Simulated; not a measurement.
# CRh3B2, PBEsol: a self-consistent calculation at fixed positions

Program: an electronic-structure code (development build), plane waves with its own PAW datasets. The cell is a known structure type with other elements put in, at an estimated volume. It was generated, and needn't be a real material.

## Input

Lengths are in Å, energies in eV and positions fractional. Keys for the starting density, mixing and convergence are left out.

```yaml
crystal:
  lattice:
    - [4.90355293, 0.0, 0.0]
    - [-2.45177647, 4.24660528, 0.0]
    - [0.0, 0.0, 2.80602732]
  atoms:
    - { symbol: C, position: [0.0, 0.0, 0.0] }
    - { symbol: Rh, position: [0.5, 0.0, 0.5], spin: 1, spin_axis: [-0.16716, -0.91795, 0.35976] }
    - { symbol: Rh, position: [0.5, 0.5, 0.5], spin: 1, spin_axis: [0.36008, 0.70548, 0.61044] }
    - { symbol: Rh, position: [0.0, 0.5, 0.5], spin: 1, spin_axis: [0.69765, 0.42401, -0.57749] }
    - { symbol: B, position: [0.3333, 0.6667, 0.0] }
    - { symbol: B, position: [0.6666, 0.3333, 0.0] }
kpoints:
  mp_grid: { grid: [4, 4, 6], shift: [0.0, 0.0, 0.5] }
magnetization:
  noncollinear: true
  spin_orbit: false
scf:
  occupations: { method: cold, width: 0.0227 }
hamiltonian:
  pseudopotentials: { kind: paw }
  xc: pbesol
basis:
  ecutwfc: 420
```

## Result

- Free energy: -19559.8118 eV per cell, -3259.9686 eV per atom (its zero depends on the PAW datasets)
- Energy extrapolated to zero smearing: -19559.8118 eV per cell
- Valence electrons: 61
- k-points at the start of the run: 48
- Spin: spinor wavefunctions
- Total spin moment of the cell: about (0.1, 0.1, 0.0) μB

Electrons near each atom are the smooth valence density's integral over a sphere (radii in Å: C 1.06, Rh 1.40, B 1.15). The spheres may overlap, only waves up to 11 Å⁻¹ are summed, and the values aren't ionic charges. The spin moments are the program's own, under a smooth weight round each atom that overlaps its neighbours', so an atom can show some of a neighbour's spin and they needn't add up to the total.

| Atom | Electrons | Spin moment (x, y, z), μB |
|---|---|---|
| C 1 | 3.01 | 0.02, 0.02, 0.01 |
| Rh 2 | 17.45 | 0.03, 0.02, 0.01 |
| Rh 3 | 17.45 | 0.03, 0.02, 0.01 |
| Rh 4 | 17.45 | 0.03, 0.02, 0.01 |
| B 5 | 4.00 | 0.01, 0.01, 0.00 |
| B 6 | 4.00 | 0.01, 0.01, 0.00 |

Long-wave Fourier components of the smooth valence density, as its integral over the cell times exp(-iG·r), in electrons:

| h k l | d, Å | Re | Im |
|---|---|---|---|
| 0 1 0 | 4.247 | -12.4 | 0.00 |
| 1 -1 0 | 4.247 | -12.4 | 0.00 |
| 1 0 0 | 4.247 | -12.4 | 0.00 |
| 0 0 1 | 2.806 | -25.8 | 0.00 |
| 1 -2 0 | 2.452 | -5.28 | 0.00 |
| 1 1 0 | 2.452 | -5.28 | 0.00 |
| 2 -1 0 | 2.452 | -5.28 | 0.00 |
| 0 1 1 | 2.341 | 8.85 | 0.00 |
| 0 1 -1 | 2.341 | 8.85 | 0.00 |
| 1 -1 1 | 2.341 | 8.85 | 0.00 |
| 1 -1 -1 | 2.341 | 8.85 | 0.00 |
| 1 0 1 | 2.341 | 8.85 | 0.00 |
| 1 0 -1 | 2.341 | 8.85 | 0.00 |
| 0 2 0 | 2.123 | 22.4 | 0.00 |

This state isn't known to be the ground state.
